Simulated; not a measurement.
# BaYb2NiO4, a composed functional +U: a self-consistent calculation at fixed positions

Program: an electronic-structure code (development build), plane waves with its own PAW datasets. The cell is a crystal's, with a point defect. It was generated, and needn't be a real material.

## Input

Lengths are in Å, energies in eV and positions fractional. Keys for the starting density, mixing and convergence are left out.

```yaml
crystal:
  lattice:
    - [-0.037843, 5.788794, -0.073045]
    - [3.786221, -0.024833, -0.008556]
    - [1.886801, 2.952636, -5.574815]
  atoms:
    - { symbol: Ba, position: [0.493482, 0.49072, 0.992645] }
    - { symbol: Yb, position: [0.204254, 0.711962, 0.585016] }
    - { symbol: Yb, position: [0.81022, 0.288294, 0.38274] }
    - { symbol: Ni, position: [0.007915, 0.995982, 0.983574] }
    - { symbol: O, position: [0.394429, 0.153959, 0.695373] }
    - { symbol: O, position: [0.905336, 0.160109, 0.721481] }
    - { symbol: O, position: [0.082269, 0.91301, 0.297006] }
    - { symbol: O, position: [0.011468, 0.51012, 0.011223] }
kpoints:
  mp_grid: { grid: [4, 5, 3], shift: [0.5, 0.0, 0.5] }
magnetization:
  spin_polarized: false
scf:
  occupations: { method: fermi_dirac }
hamiltonian:
  pseudopotentials: { kind: paw }
  xc: { exchange: { slater: 0.3, b88: 0.7 }, correlation: pbe }
  hubbard:
    projectors: all-electron-ortho-atomic
    sites:
      - { species: Ni, l: d, u_eff: 2.86 }
      - { species: Yb, l: f, u_eff: 3.65 }
basis:
  ecutwfc: 420
```

## Result

- Free energy: -41414.0649 eV per cell, -5176.7581 eV per atom (its zero depends on the PAW datasets)
- Energy extrapolated to zero smearing: -41413.9775 eV per cell
- Valence electrons: 100
- k-points at the start of the run: 30
- Spin: not polarised

Electrons near each atom are the smooth valence density's integral over a sphere (radii in Å: Ba 1.40, Yb 1.40, Ni 1.38, O 0.95). The spheres may overlap, only waves up to 11 Å⁻¹ are summed, and the values aren't ionic charges.

| Atom | Electrons |
|---|---|
| Ba 1 | 7.38 |
| Yb 2 | 22.23 |
| Yb 3 | 22.45 |
| Ni 4 | 18.23 |
| O 5 | 5.61 |
| O 6 | 5.60 |
| O 7 | 5.63 |
| O 8 | 5.78 |

Eigenvalues of the Hubbard occupation matrices (for one spin):

- Yb 2 4f: 0.94 0.97 0.98 0.99 0.99 0.99 0.99
- Yb 3 4f: 0.92 0.97 0.98 0.99 0.99 0.99 0.99
- Ni 4 3d: 0.53 0.84 0.97 0.98 0.99

Long-wave Fourier components of the smooth valence density, as its integral over the cell times exp(-iG·r), in electrons:

| h k l | d, Å | Re | Im |
|---|---|---|---|
| 0 0 1 | 5.533 | -9.32 | 3.71 |
| 1 0 1 | 5.182 | 24.1 | -2.68 |
| 1 0 0 | 5.075 | 33.5 | -5.06 |
| 0 1 1 | 3.587 | -1.01 | 3.29 |
| 0 1 0 | 3.577 | 6.30 | -5.35 |
| 1 -1 0 | 3.188 | -18.6 | -3.64 |
| 1 1 1 | 3.149 | -21.0 | -3.86 |
| 1 0 2 | 3.147 | -16.3 | 1.30 |
| 1 0 -1 | 3.075 | -11.5 | 6.84 |
| 2 0 1 | 2.893 | 40.0 | -0.63 |
| 1 -1 1 | 2.774 | 34.3 | 2.23 |
| 0 0 2 | 2.766 | 18.1 | 2.21 |
| 1 1 2 | 2.758 | 31.5 | 11.9 |
| 1 -1 -1 | 2.750 | 37.6 | -2.37 |

This state isn't known to be the ground state.
